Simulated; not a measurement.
# Mo6Ga2, r2SCAN: a self-consistent calculation at fixed positions

Program: an electronic-structure code (development build), plane waves with its own PAW datasets. The cell is a known structure type with other elements put in, at an estimated volume. It was generated, and needn't be a real material.

## Input

Lengths are in Å, energies in eV and positions fractional. Keys for the starting density, mixing and convergence are left out.

```yaml
crystal:
  lattice:
    - [5.01515, 0.0, 0.0]
    - [0.0, 5.01515, 0.0]
    - [0.0, 0.0, 5.01515]
  atoms:
    - { symbol: Mo, position: [0.25, 0.0, 0.5] }
    - { symbol: Mo, position: [0.5, 0.75, 0.0] }
    - { symbol: Mo, position: [0.75, 0.0, 0.5] }
    - { symbol: Mo, position: [0.5, 0.25, 0.0] }
    - { symbol: Mo, position: [0.0, 0.5, 0.75] }
    - { symbol: Mo, position: [0.0, 0.5, 0.25] }
    - { symbol: Ga, position: [0.0, 0.0, 0.0] }
    - { symbol: Ga, position: [0.5, 0.5, 0.5] }
kpoints:
  mp_grid: { grid: [4, 4, 4], shift: [0.0, 0.0, 0.0] }
magnetization:
  spin_polarized: false
scf:
  occupations: { method: fermi_dirac }
  lower_state_search: "off"
hamiltonian:
  pseudopotentials: { kind: paw }
  xc: r2scan
basis:
  ecutwfc: 500
```

## Result

- Free energy: -37387.4034 eV per cell, -4673.4254 eV per atom (its zero depends on the PAW datasets)
- Energy extrapolated to zero smearing: -37387.3487 eV per cell
- Valence electrons: 110
- k-points at the start of the run: 10
- Spin: not polarised

Electrons near each atom are the smooth valence density's integral over a sphere (radii in Å: Mo 1.40, Ga 1.40). The spheres may overlap, only waves up to 11 Å⁻¹ are summed, and the values aren't ionic charges.

| Atom | Electrons |
|---|---|
| Mo 1 | 12.70 |
| Mo 2 | 12.70 |
| Mo 3 | 12.70 |
| Mo 4 | 12.70 |
| Mo 5 | 12.70 |
| Mo 6 | 12.70 |
| Ga 7 | 12.47 |
| Ga 8 | 12.47 |

Long-wave Fourier components of the smooth valence density, as its integral over the cell times exp(-iG·r), in electrons:

| h k l | d, Å | Re | Im |
|---|---|---|---|
| 0 1 1 | 3.546 | 1.79 | 0.00 |
| 0 1 -1 | 3.546 | 1.79 | 0.00 |
| 1 0 1 | 3.546 | 1.79 | 0.00 |
| 1 0 -1 | 3.546 | 1.79 | 0.00 |
| 1 1 0 | 3.546 | 1.79 | 0.00 |
| 1 -1 0 | 3.546 | 1.79 | 0.00 |
| 0 0 2 | 2.508 | 28.8 | 0.00 |
| 0 2 0 | 2.508 | 28.8 | 0.00 |
| 2 0 0 | 2.508 | 28.8 | 0.00 |
| 0 1 2 | 2.243 | 20.9 | 0.00 |
| 0 1 -2 | 2.243 | 20.9 | 0.00 |
| 0 2 1 | 2.243 | -20.9 | 0.00 |
| 0 2 -1 | 2.243 | -20.9 | 0.00 |
| 1 0 2 | 2.243 | -20.9 | 0.00 |

This state isn't known to be the ground state.
